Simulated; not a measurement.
# TmSi, r2SCAN: a self-consistent calculation at fixed positions

Program: an electronic-structure code (development build), plane waves with its own PAW datasets. The cell is a known structure type with other elements put in, at an estimated volume. It was generated, and needn't be a real material.

## Input

Lengths are in Å, energies in eV and positions fractional. Keys for the starting density, mixing and convergence are left out.

```yaml
crystal:
  lattice:
    - [3.721953, 0.0, 0.0]
    - [0.0, 3.721953, 0.0]
    - [0.0, 0.0, 3.721953]
  atoms:
    - { symbol: Tm, position: [0.5, 0.5, 0.5] }
    - { symbol: Si, position: [0.0, 0.0, 0.0] }
kpoints:
  mp_grid: { grid: [5, 5, 5], shift: [0.5, 0.5, 0.5] }
magnetization:
  spin_polarized: false
scf:
  occupations: { method: fermi_dirac, width: 0.0533 }
  lower_state_search: standard
hamiltonian:
  pseudopotentials: { kind: paw }
  xc: r2scan
basis:
  ecutwfc: 500
```

## Result

- Free energy: -13561.5865 eV per cell, -6780.7933 eV per atom (its zero depends on the PAW datasets)
- Energy extrapolated to zero smearing: -13561.5377 eV per cell
- Valence electrons: 27
- k-points at the start of the run: 10
- Spin: not polarised

Electrons near each atom are the smooth valence density's integral over a sphere (radii in Å: Tm 1.40, Si 1.40). The spheres may overlap, only waves up to 11 Å⁻¹ are summed, and the values aren't ionic charges.

| Atom | Electrons |
|---|---|
| Tm 1 | 20.84 |
| Si 2 | 3.02 |

Long-wave Fourier components of the smooth valence density, as its integral over the cell times exp(-iG·r), in electrons:

| h k l | d, Å | Re | Im |
|---|---|---|---|
| 0 0 1 | 3.722 | -15.8 | 0.00 |
| 0 1 0 | 3.722 | -15.8 | 0.00 |
| 1 0 0 | 3.722 | -15.8 | 0.00 |
| 0 1 1 | 2.632 | 15.2 | 0.00 |
| 0 1 -1 | 2.632 | 15.2 | 0.00 |
| 1 0 1 | 2.632 | 15.2 | 0.00 |
| 1 0 -1 | 2.632 | 15.2 | 0.00 |
| 1 1 0 | 2.632 | 15.2 | 0.00 |
| 1 -1 0 | 2.632 | 15.2 | 0.00 |
| 1 1 1 | 2.149 | -12.5 | 0.00 |
| 1 1 -1 | 2.149 | -12.5 | 0.00 |
| 1 -1 1 | 2.149 | -12.5 | 0.00 |
| 1 -1 -1 | 2.149 | -12.5 | 0.00 |
| 0 0 2 | 1.861 | 10.8 | 0.00 |

This state isn't known to be the ground state.
